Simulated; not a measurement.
# NbH, a composed functional: a self-consistent calculation at fixed positions

Program: an electronic-structure code (development build), plane waves with its own PAW datasets. The cell is a known structure type with other elements put in, at an estimated volume. It was generated, and needn't be a real material.

## Input

Lengths are in Å, energies in eV and positions fractional. Keys for the starting density, mixing and convergence are left out.

```yaml
crystal:
  lattice:
    - [0.0, 2.3183699, 2.3183699]
    - [2.3183699, 0.0, 2.3183699]
    - [2.3183699, 2.3183699, 0.0]
  atoms:
    - { symbol: Nb, position: [0.0, 0.0, 0.0], spin: 1.0 }
    - { symbol: H, position: [0.25, 0.25, 0.25] }
kpoints:
  mp_grid: { grid: [7, 7, 7], shift: [0, 0, 0] }
magnetization:
  spin_polarized: true
scf:
  occupations: { method: gaussian, width: 0.2315 }
hamiltonian:
  pseudopotentials: { kind: paw }
  xc:
    exchange: pbe
    correlation: pbe
    exx: { coeff: 0.252, omega: 0.25 }
basis:
  ecutwfc: 420
```

## Result

- Free energy: -4570.1497 eV per cell, -2285.0748 eV per atom (its zero depends on the PAW datasets)
- Energy extrapolated to zero smearing: -4570.1306 eV per cell
- Valence electrons: 14
- k-points at the start of the run: 20
- Spin: collinear, with every site's spin moment under 0.01 μB

Electrons near each atom are the smooth valence density's integral over a sphere (radii in Å: Nb 1.40, H 0.66). The spheres may overlap, only waves up to 11 Å⁻¹ are summed, and the values aren't ionic charges.

| Atom | Electrons |
|---|---|
| Nb 1 | 11.08 |
| H 2 | 0.74 |

Long-wave Fourier components of the smooth valence density, as its integral over the cell times exp(-iG·r), in electrons:

| h k l | d, Å | Re | Im |
|---|---|---|---|
| 0 0 1 | 2.677 | 5.77 | -0.55 |
| 0 1 0 | 2.677 | 5.77 | -0.55 |
| 1 0 0 | 2.677 | 5.77 | -0.55 |
| 1 1 1 | 2.677 | 5.77 | 0.55 |
| 0 1 1 | 2.318 | 4.17 | 0.00 |
| 1 0 1 | 2.318 | 4.17 | 0.00 |
| 1 1 0 | 2.318 | 4.17 | 0.00 |
| 0 1 -1 | 1.639 | 2.74 | 0.00 |
| 1 0 -1 | 1.639 | 2.74 | 0.00 |
| 1 1 2 | 1.639 | 2.74 | 0.00 |
| 1 -1 0 | 1.639 | 2.74 | 0.00 |
| 1 2 1 | 1.639 | 2.74 | 0.00 |
| 2 1 1 | 1.639 | 2.74 | 0.00 |
| 0 1 2 | 1.398 | 1.39 | 0.21 |

This state isn't known to be the ground state.
